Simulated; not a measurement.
# Br4Zn8N4, PBE: a self-consistent calculation at fixed positions

Program: an electronic-structure code (development build), plane waves with its own PAW datasets. The cell is strained, with displaced atoms. It was generated, and needn't be a real material.

## Input

Lengths are in Å, energies in eV and positions fractional. Keys for the starting density, mixing and convergence are left out.

```yaml
crystal:
  lattice:
    - [6.235788, -0.08463, 0.021895]
    - [-0.104054, 7.702986, -0.090431]
    - [0.021444, -0.072038, 6.024117]
  atoms:
    - { symbol: Br, position: [0.426656, 0.382784, 0.374534] }
    - { symbol: Br, position: [0.567651, 0.613587, 0.891472] }
    - { symbol: Br, position: [0.077207, 0.875413, 0.873733] }
    - { symbol: Br, position: [0.90194, 0.116234, 0.362155] }
    - { symbol: Zn, position: [0.614249, 0.691469, 0.347963] }
    - { symbol: Zn, position: [0.371108, 0.330268, 0.851427] }
    - { symbol: Zn, position: [0.856669, 0.19651, 0.859929] }
    - { symbol: Zn, position: [0.128353, 0.819784, 0.344099] }
    - { symbol: Zn, position: [0.467734, 0.963323, 0.665632] }
    - { symbol: Zn, position: [0.522693, 0.039418, 0.154509] }
    - { symbol: Zn, position: [0.012295, 0.476318, 0.151078] }
    - { symbol: Zn, position: [0.980924, 0.533897, 0.649423] }
    - { symbol: "N", position: [0.44583, 0.879309, 0.368423] }
    - { symbol: "N", position: [0.564116, 0.128118, 0.875395] }
    - { symbol: "N", position: [0.065119, 0.38217, 0.873491] }
    - { symbol: "N", position: [0.930299, 0.622011, 0.379936] }
kpoints:
  mp_grid: { grid: [3, 3, 3], shift: [0.5, 0.0, 0.0] }
magnetization:
  spin_polarized: false
scf:
  occupations: { method: cold, width: 0.0168 }
  lower_state_search: "off"
hamiltonian:
  pseudopotentials: { kind: paw }
  xc: pbe
basis:
  ecutwfc: 420
```

## Result

- Free energy: -39226.3647 eV per cell, -2451.6478 eV per atom (its zero depends on the PAW datasets)
- Energy extrapolated to zero smearing: -39226.3647 eV per cell
- Valence electrons: 144
- k-points at the start of the run: 14
- Spin: not polarised

Electrons near each atom are the smooth valence density's integral over a sphere (radii in Å: Br 1.40, Zn 1.40, N 1.02). The spheres may overlap, only waves up to 11 Å⁻¹ are summed, and the values aren't ionic charges.

| Atom | Electrons |
|---|---|
| Br 1 | 6.10 |
| Br 2 | 6.11 |
| Br 3 | 6.06 |
| Br 4 | 6.10 |
| Zn 5 | 11.64 |
| Zn 6 | 11.49 |
| Zn 7 | 11.63 |
| Zn 8 | 11.40 |
| Zn 9 | 11.72 |
| Zn 10 | 11.85 |
| Zn 11 | 11.86 |
| Zn 12 | 11.82 |
| N 13 | 5.01 |
| N 14 | 5.01 |
| N 15 | 4.99 |
| N 16 | 5.00 |

Long-wave Fourier components of the smooth valence density, as its integral over the cell times exp(-iG·r), in electrons:

| h k l | d, Å | Re | Im |
|---|---|---|---|
| 0 1 0 | 7.699 | -1.69 | 0.78 |
| 1 0 0 | 6.234 | -1.96 | 0.62 |
| 0 0 1 | 6.023 | 2.28 | -1.19 |
| 1 -1 0 | 4.910 | -29.4 | -0.43 |
| 0 1 -1 | 4.799 | -22.8 | -24.0 |
| 1 1 0 | 4.782 | -24.4 | 1.11 |
| 0 1 1 | 4.691 | 21.3 | -27.5 |
| 1 0 1 | 4.346 | 1.20 | 0.80 |
| 1 0 -1 | 4.317 | -2.01 | 0.89 |
| 0 2 0 | 3.850 | 10.9 | 1.64 |
| 1 -1 1 | 3.844 | -4.37 | 6.89 |
| 1 -1 -1 | 3.768 | 2.34 | 8.68 |
| 1 1 -1 | 3.763 | 5.23 | 9.05 |
| 1 1 1 | 3.728 | -3.10 | 8.32 |

This state isn't known to be the ground state.
